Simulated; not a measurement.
# Ag4Na2, r2SCAN: a self-consistent calculation at fixed positions

Program: an electronic-structure code (development build), plane waves with its own PAW datasets. The cell is a known structure type with other elements put in, at an estimated volume. It was generated, and needn't be a real material.

## Input

Lengths are in Å, energies in eV and positions fractional. Keys for the starting density, mixing and convergence are left out.

```yaml
crystal:
  lattice:
    - [0.0, 3.941965, 3.941965]
    - [3.941965, 0.0, 3.941965]
    - [3.941965, 3.941965, 0.0]
  atoms:
    - { symbol: Ag, position: [0.5, 0.5, 0.5] }
    - { symbol: Ag, position: [0.0, 0.5, 0.5] }
    - { symbol: Ag, position: [0.5, 0.5, 0.0] }
    - { symbol: Ag, position: [0.5, 0.0, 0.5] }
    - { symbol: Na, position: [0.125, 0.125, 0.125] }
    - { symbol: Na, position: [0.875, 0.875, 0.875] }
kpoints:
  mp_grid: { grid: [4, 4, 4], shift: [0.0, 0.0, 0.0] }
magnetization:
  spin_polarized: false
scf:
  occupations: { method: fermi_dirac }
  lower_state_search: "off"
hamiltonian:
  pseudopotentials: { kind: paw }
  xc: r2scan
basis:
  ecutwfc: 500
```

## Result

- Free energy: -33393.4813 eV per cell, -5565.5802 eV per atom (its zero depends on the PAW datasets)
- Energy extrapolated to zero smearing: -33393.4372 eV per cell
- Valence electrons: 94
- k-points at the start of the run: 8
- Spin: not polarised

Electrons near each atom are the smooth valence density's integral over a sphere (radii in Å: Ag 1.40, Na 1.40). The spheres may overlap, only waves up to 11 Å⁻¹ are summed, and the values aren't ionic charges.

| Atom | Electrons |
|---|---|
| Ag 1 | 18.13 |
| Ag 2 | 18.13 |
| Ag 3 | 18.13 |
| Ag 4 | 18.13 |
| Na 5 | 8.28 |
| Na 6 | 8.28 |

Long-wave Fourier components of the smooth valence density, as its integral over the cell times exp(-iG·r), in electrons:

| h k l | d, Å | Re | Im |
|---|---|---|---|
| 0 0 1 | 4.552 | -20.7 | 0.00 |
| 0 1 0 | 4.552 | -20.7 | 0.00 |
| 1 0 0 | 4.552 | -20.7 | 0.00 |
| 1 1 1 | 4.552 | 20.7 | 0.00 |
| 0 1 -1 | 2.787 | 12.9 | 0.00 |
| 1 0 -1 | 2.787 | 12.9 | 0.00 |
| 1 1 2 | 2.787 | -12.9 | 0.00 |
| 1 2 1 | 2.787 | -12.9 | 0.00 |
| 1 -1 0 | 2.787 | 12.9 | 0.00 |
| 2 1 1 | 2.787 | -12.9 | 0.00 |
| 0 1 2 | 2.377 | -29.0 | 0.00 |
| 0 2 1 | 2.377 | -29.0 | 0.00 |
| 1 0 2 | 2.377 | -29.0 | 0.00 |
| 1 1 -1 | 2.377 | 29.0 | 0.00 |

This state isn't known to be the ground state.
